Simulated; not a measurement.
# Ge2Cr2Yb, HSE06: a self-consistent calculation at fixed positions

Program: an electronic-structure code (development build), plane waves with its own PAW datasets. The cell is a known structure type with other elements put in, at an estimated volume. It was generated, and needn't be a real material.

## Input

Lengths are in Å, energies in eV and positions fractional. Keys for the starting density, mixing and convergence are left out.

```yaml
crystal:
  lattice:
    - [0.0, 4.04649169, 0.0]
    - [4.04649169, 0.0, 0.0]
    - [2.02324584, 2.02324584, -5.47485405]
  atoms:
    - { symbol: Ge, position: [0.3863, 0.3863, 0.2274] }
    - { symbol: Ge, position: [0.6137, 0.6137, 0.7726] }
    - { symbol: Cr, position: [0.75, 0.25, 0.5], spin: 3.0 }
    - { symbol: Cr, position: [0.25, 0.75, 0.5], spin: -3.0 }
    - { symbol: Yb, position: [0.0, 0.0, 0.0], spin: 1.0 }
kpoints:
  mp_grid: { grid: [5, 5, 4], shift: [0, 0, 0] }
magnetization:
  spin_polarized: true
scf:
  occupations: { method: fermi_dirac }
hamiltonian:
  pseudopotentials: { kind: paw }
  xc: hse06
basis:
  ecutwfc: 420
```

## Result

- Free energy: -29140.6330 eV per cell, -5828.1266 eV per atom (its zero depends on the PAW datasets)
- Energy extrapolated to zero smearing: -29140.5982 eV per cell
- Valence electrons: 80
- k-points at the start of the run: 33
- Spin: collinear
- Total spin moment of the cell: about 0.7 μB

Electrons near each atom are the smooth valence density's integral over a sphere (radii in Å: Ge 1.40, Cr 1.40, Yb 1.40). The spheres may overlap, only waves up to 11 Å⁻¹ are summed, and the values aren't ionic charges. The spin moments are the program's own, from other spheres that don't overlap.

| Atom | Electrons | Spin moment, μB |
|---|---|---|
| Ge 1 | 13.31 | 0.00 |
| Ge 2 | 13.31 | 0.00 |
| Cr 3 | 13.38 | 3.38 |
| Cr 4 | 13.39 | -3.38 |
| Yb 5 | 21.95 | 0.69 |

Long-wave Fourier components of the smooth valence density, as its integral over the cell times exp(-iG·r), in electrons:

| h k l | d, Å | Re | Im |
|---|---|---|---|
| 0 0 1 | 5.475 | -0.13 | 0.00 |
| 0 1 1 | 3.796 | 1.90 | 0.00 |
| 1 0 1 | 3.796 | 1.90 | 0.00 |
| 0 1 0 | 3.796 | 1.90 | 0.00 |
| 1 0 0 | 3.796 | 1.90 | 0.00 |
| 1 1 1 | 2.861 | 16.5 | 0.00 |
| 1 -1 0 | 2.861 | 16.5 | 0.00 |
| 0 0 2 | 2.737 | 15.3 | 0.00 |
| 0 1 2 | 2.710 | 25.2 | 0.00 |
| 0 1 -1 | 2.710 | 25.2 | 0.00 |
| 1 0 2 | 2.710 | 25.2 | 0.00 |
| 1 0 -1 | 2.710 | 25.2 | 0.00 |
| 1 1 2 | 2.536 | 33.6 | 0.00 |
| 1 1 0 | 2.536 | 33.6 | 0.00 |

This state isn't known to be the ground state.
